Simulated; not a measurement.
# Ni4Nb4S4, a composed functional: a self-consistent calculation at fixed positions

Program: an electronic-structure code (development build), plane waves with its own PAW datasets. The cell is disordered. It was generated, and needn't be a real material.

## Input

Lengths are in Å, energies in eV and positions fractional. Keys for the starting density, mixing and convergence are left out.

```yaml
crystal:
  lattice:
    - [5.353038, 0.878917, -0.899864]
    - [-0.55211, 5.488602, 0.326683]
    - [-0.431474, 0.417213, 6.285886]
  atoms:
    - { symbol: Ni, position: [0.429153, 0.848884, 0.347685] }
    - { symbol: Ni, position: [0.18605, 0.400417, 0.491324] }
    - { symbol: Ni, position: [0.952294, 0.136571, 0.158181] }
    - { symbol: Ni, position: [0.843795, 0.829924, 0.906234] }
    - { symbol: Nb, position: [0.963718, 0.992714, 0.548583] }
    - { symbol: Nb, position: [0.381379, 0.998928, 0.929338] }
    - { symbol: Nb, position: [0.92235, 0.35618, 0.795878] }
    - { symbol: Nb, position: [0.301302, 0.504091, 0.105641] }
    - { symbol: S, position: [0.751392, 0.49149, 0.16396] }
    - { symbol: S, position: [0.018416, 0.742348, 0.264328] }
    - { symbol: S, position: [0.521958, 0.121429, 0.58184] }
    - { symbol: S, position: [0.77981, 0.611779, 0.467362] }
kpoints:
  mp_grid: { grid: [4, 4, 3], shift: [0.0, 0.5, 0.5] }
magnetization:
  spin_polarized: false
scf:
  occupations: { method: cold, width: 0.114 }
  lower_state_search: "off"
hamiltonian:
  pseudopotentials: { kind: paw }
  xc: { exchange: { pbe: 0.76, rpw86: 0.24 }, correlation: lyp }
basis:
  ecutwfc: 420
```

## Result

- Free energy: -45246.9200 eV per cell, -3770.5767 eV per atom (its zero depends on the PAW datasets)
- Energy extrapolated to zero smearing: -45246.9196 eV per cell
- Valence electrons: 148
- k-points at the start of the run: 24
- Spin: not polarised

Electrons near each atom are the smooth valence density's integral over a sphere (radii in Å: Ni 1.38, Nb 1.40, S 1.32). The spheres may overlap, only waves up to 11 Å⁻¹ are summed, and the values aren't ionic charges.

| Atom | Electrons |
|---|---|
| Ni 1 | 17.98 |
| Ni 2 | 17.97 |
| Ni 3 | 18.18 |
| Ni 4 | 17.89 |
| Nb 5 | 11.60 |
| Nb 6 | 11.28 |
| Nb 7 | 11.60 |
| Nb 8 | 11.50 |
| S 9 | 5.98 |
| S 10 | 6.30 |
| S 11 | 5.59 |
| S 12 | 6.17 |

Long-wave Fourier components of the smooth valence density, as its integral over the cell times exp(-iG·r), in electrons:

| h k l | d, Å | Re | Im |
|---|---|---|---|
| 0 0 1 | 6.095 | 0.93 | -15.1 |
| 0 1 0 | 5.459 | 13.8 | 2.40 |
| 1 0 0 | 5.347 | 25.6 | -4.26 |
| 1 0 -1 | 4.569 | 18.8 | 8.57 |
| 0 1 1 | 4.399 | 13.4 | 5.55 |
| 1 1 0 | 3.990 | -11.1 | -5.17 |
| 0 1 -1 | 3.799 | 4.41 | 3.29 |
| 1 -1 0 | 3.670 | 6.12 | 29.5 |
| 1 0 1 | 3.630 | -7.23 | 22.7 |
| 1 -1 -1 | 3.572 | -9.37 | -12.2 |
| 1 1 -1 | 3.439 | 21.1 | 17.2 |
| 1 1 1 | 3.245 | -4.00 | -12.7 |
| 0 0 2 | 3.047 | 14.4 | 9.80 |
| 1 0 -2 | 2.953 | 2.13 | 3.34 |

This state isn't known to be the ground state.
